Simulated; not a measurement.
# Mg6Au2, PBE: a self-consistent calculation at fixed positions

Program: an electronic-structure code (development build), plane waves with its own PAW datasets. The cell is a known structure type with other elements put in, at an estimated volume. It was generated, and needn't be a real material.

## Input

Lengths are in Å, energies in eV and positions fractional. Keys for the starting density, mixing and convergence are left out.

```yaml
crystal:
  lattice:
    - [5.268801, 0.0, 0.0]
    - [0.0, 5.268801, 0.0]
    - [0.0, 0.0, 5.268801]
  atoms:
    - { symbol: Mg, position: [0.25, 0.0, 0.5] }
    - { symbol: Mg, position: [0.5, 0.75, 0.0] }
    - { symbol: Mg, position: [0.75, 0.0, 0.5] }
    - { symbol: Mg, position: [0.5, 0.25, 0.0] }
    - { symbol: Mg, position: [0.0, 0.5, 0.75] }
    - { symbol: Mg, position: [0.0, 0.5, 0.25] }
    - { symbol: Au, position: [0.0, 0.0, 0.0] }
    - { symbol: Au, position: [0.5, 0.5, 0.5] }
kpoints:
  mp_grid: { grid: [4, 4, 4], shift: [0.5, 0.5, 0.5] }
magnetization:
  spin_polarized: false
scf:
  occupations: { method: fermi_dirac }
  lower_state_search: "off"
hamiltonian:
  pseudopotentials: { kind: paw }
  xc: pbe
basis:
  ecutwfc: 420
```

## Result

- Free energy: -37843.7717 eV per cell, -4730.4715 eV per atom (its zero depends on the PAW datasets)
- Energy extrapolated to zero smearing: -37843.7163 eV per cell
- Valence electrons: 98
- k-points at the start of the run: 4
- Spin: not polarised

Electrons near each atom are the smooth valence density's integral over a sphere (radii in Å: Mg 1.40, Au 1.40). The spheres may overlap, only waves up to 11 Å⁻¹ are summed, and the values aren't ionic charges.

| Atom | Electrons |
|---|---|
| Mg 1 | 9.08 |
| Mg 2 | 9.08 |
| Mg 3 | 9.08 |
| Mg 4 | 9.08 |
| Mg 5 | 9.08 |
| Mg 6 | 9.08 |
| Au 7 | 17.88 |
| Au 8 | 17.88 |

Long-wave Fourier components of the smooth valence density, as its integral over the cell times exp(-iG·r), in electrons:

| h k l | d, Å | Re | Im |
|---|---|---|---|
| 0 1 1 | 3.726 | 12.0 | 0.00 |
| 0 1 -1 | 3.726 | 12.0 | 0.00 |
| 1 0 1 | 3.726 | 12.0 | 0.00 |
| 1 0 -1 | 3.726 | 12.0 | 0.00 |
| 1 1 0 | 3.726 | 12.0 | 0.00 |
| 1 -1 0 | 3.726 | 12.0 | 0.00 |
| 0 0 2 | 2.634 | 33.8 | 0.00 |
| 0 2 0 | 2.634 | 33.8 | 0.00 |
| 2 0 0 | 2.634 | 33.8 | 0.00 |
| 0 1 2 | 2.356 | 25.2 | 0.00 |
| 0 1 -2 | 2.356 | 25.2 | 0.00 |
| 0 2 1 | 2.356 | -25.2 | 0.00 |
| 0 2 -1 | 2.356 | -25.2 | 0.00 |
| 1 0 2 | 2.356 | -25.2 | 0.00 |

This state isn't known to be the ground state.
